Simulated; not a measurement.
# Tl3Lu, PBE0: a self-consistent calculation at fixed positions

Program: an electronic-structure code (development build), plane waves with its own PAW datasets. The cell matches entry 1522815 of the Crystallography Open Database, at 1.046 times its volume per atom.

## Input

Lengths are in Å, energies in eV and positions fractional. Keys for the starting density, mixing and convergence are left out.

```yaml
crystal:
  lattice:
    - [4.708805, 0.0, 0.0]
    - [0.0, 4.708805, 0.0]
    - [0.0, 0.0, 4.708805]
  atoms:
    - { symbol: Tl, position: [0.0, 0.5, 0.5] }
    - { symbol: Tl, position: [0.5, 0.0, 0.5] }
    - { symbol: Tl, position: [0.5, 0.5, 0.0] }
    - { symbol: Lu, position: [0.0, 0.0, 0.0] }
kpoints:
  mp_grid: { grid: [2, 2, 2], shift: [0, 0, 0] }
magnetization:
  spin_polarized: false
scf:
  occupations: { method: fermi_dirac }
hamiltonian:
  pseudopotentials: { kind: paw }
  xc: pbe0
basis:
  ecutwfc: 420
```

## Result

The hybrid ran on the mesh above. Its free energy and density were then corrected to a 4×4×4 mesh, by adding the change that a PBE run showed between the two meshes.

- Free energy: -49064.6840 eV per cell, -12266.1710 eV per atom (its zero depends on the PAW datasets)
- Valence electrons: 64
- k-points at the start of the run: 4
- Spin: not polarised

Electrons near each atom are the smooth valence density's integral over a sphere (radii in Å: Tl 1.40, Lu 1.40). The spheres may overlap, only waves up to 11 Å⁻¹ are summed, and the values aren't ionic charges.

| Atom | Electrons |
|---|---|
| Tl 1 | 11.33 |
| Tl 2 | 11.33 |
| Tl 3 | 11.33 |
| Lu 4 | 22.70 |

Long-wave Fourier components of the smooth valence density, as its integral over the cell times exp(-iG·r), in electrons:

| h k l | d, Å | Re | Im |
|---|---|---|---|
| 0 0 1 | 4.709 | 11.0 | 0.00 |
| 0 1 0 | 4.709 | 11.0 | 0.00 |
| 1 0 0 | 4.709 | 11.0 | 0.00 |
| 0 1 1 | 3.330 | 10.3 | 0.00 |
| 0 1 -1 | 3.330 | 10.3 | 0.00 |
| 1 0 1 | 3.330 | 10.3 | 0.00 |
| 1 0 -1 | 3.330 | 10.3 | 0.00 |
| 1 1 0 | 3.330 | 10.3 | 0.00 |
| 1 -1 0 | 3.330 | 10.3 | 0.00 |
| 1 1 1 | 2.719 | 34.5 | 0.00 |
| 1 1 -1 | 2.719 | 34.5 | 0.00 |
| 1 -1 1 | 2.719 | 34.5 | 0.00 |
| 1 -1 -1 | 2.719 | 34.5 | 0.00 |
| 0 0 2 | 2.354 | 29.6 | 0.00 |

This state isn't known to be the ground state.
